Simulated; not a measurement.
# Rb3Hg3F9, a composed functional: a self-consistent calculation at fixed positions

Program: an electronic-structure code (development build), plane waves with its own PAW datasets. The cell is a slab in vacuum. It was generated, and needn't be a real material.

## Input

Lengths are in Å, energies in eV and positions fractional. Keys for the starting density, mixing and convergence are left out.

```yaml
crystal:
  lattice:
    - [4.431698, 0.0, 0.0]
    - [-0.00035, 6.278173, 0.0]
    - [0.0, 0.0, 24.90784641]
  atoms:
    - { symbol: Rb, position: [0.011102, 0.118636, 0.34125793] }
    - { symbol: Rb, position: [0.001518, 0.612589, 0.46977087] }
    - { symbol: Rb, position: [0.024705, 0.118843, 0.59633705] }
    - { symbol: Hg, position: [0.490451, 0.608056, 0.34279697] }
    - { symbol: Hg, position: [0.498443, 0.121488, 0.46974861] }
    - { symbol: Hg, position: [0.506921, 0.613346, 0.59669607] }
    - { symbol: F, position: [0.512317, 0.879804, 0.41119675] }
    - { symbol: F, position: [0.493986, 0.376192, 0.53078992] }
    - { symbol: F, position: [0.471755, 0.886746, 0.6497242] }
    - { symbol: F, position: [0.989894, 0.622302, 0.34356858] }
    - { symbol: F, position: [0.013977, 0.125211, 0.46733776] }
    - { symbol: F, position: [0.009678, 0.61399, 0.59551256] }
    - { symbol: F, position: [0.475495, 0.385791, 0.40742498] }
    - { symbol: F, position: [0.519703, 0.871081, 0.53161232] }
    - { symbol: F, position: [0.505908, 0.382441, 0.65874207] }
kpoints:
  mp_grid: { grid: [4, 3, 1], shift: [0.0, 0.0, 0.0] }
magnetization:
  spin_polarized: false
scf:
  occupations: { method: fermi_dirac, width: 0.0289 }
  lower_state_search: "off"
hamiltonian:
  pseudopotentials: { kind: paw }
  xc: { exchange: r2scan, correlation: pbe }
efield:
  axis: 3
  dipole_correction: true
  amplitude: -0.217
basis:
  ecutwfc: 500
```

## Result

- Free energy: -58600.9868 eV per cell, -3906.7325 eV per atom (its zero depends on the PAW datasets)
- Energy extrapolated to zero smearing: -58600.9758 eV per cell
- Valence electrons: 150
- k-points at the start of the run: 7
- Spin: not polarised

Electrons near each atom are the smooth valence density's integral over a sphere (radii in Å: Rb 1.40, Hg 1.40, F 0.96). The spheres may overlap, only waves up to 11 Å⁻¹ are summed, and the values aren't ionic charges.

| Atom | Electrons |
|---|---|
| Rb 1 | 7.45 |
| Rb 2 | 7.46 |
| Rb 3 | 7.46 |
| Hg 4 | 18.55 |
| Hg 5 | 18.57 |
| Hg 6 | 18.45 |
| F 7 | 6.74 |
| F 8 | 6.73 |
| F 9 | 6.64 |
| F 10 | 6.70 |
| F 11 | 6.74 |
| F 12 | 6.70 |
| F 13 | 6.75 |
| F 14 | 6.72 |
| F 15 | 6.63 |

Long-wave Fourier components of the smooth valence density, as its integral over the cell times exp(-iG·r), in electrons:

| h k l | d, Å | Re | Im |
|---|---|---|---|
| 0 0 1 | 24.908 | -117 | -9.43 |
| 0 0 2 | 12.454 | 44.2 | 6.85 |
| 0 0 3 | 8.303 | 16.9 | 5.21 |
| 0 1 0 | 6.278 | -14.7 | 9.98 |
| 0 0 4 | 6.227 | -31.8 | -11.9 |
| 0 1 1 | 6.088 | 7.00 | -2.03 |
| 0 1 -1 | 6.088 | 5.47 | -5.13 |
| 0 1 2 | 5.606 | 16.9 | -6.85 |
| 0 1 -2 | 5.606 | 7.23 | -14.5 |
| 0 1 3 | 5.008 | -41.1 | 6.85 |
| 0 1 -3 | 5.008 | -10.2 | 37.4 |
| 0 0 5 | 4.982 | 9.06 | 2.14 |
| 1 0 0 | 4.432 | -48.1 | -3.20 |
| 0 1 4 | 4.421 | 48.0 | 1.09 |

This state isn't known to be the ground state.
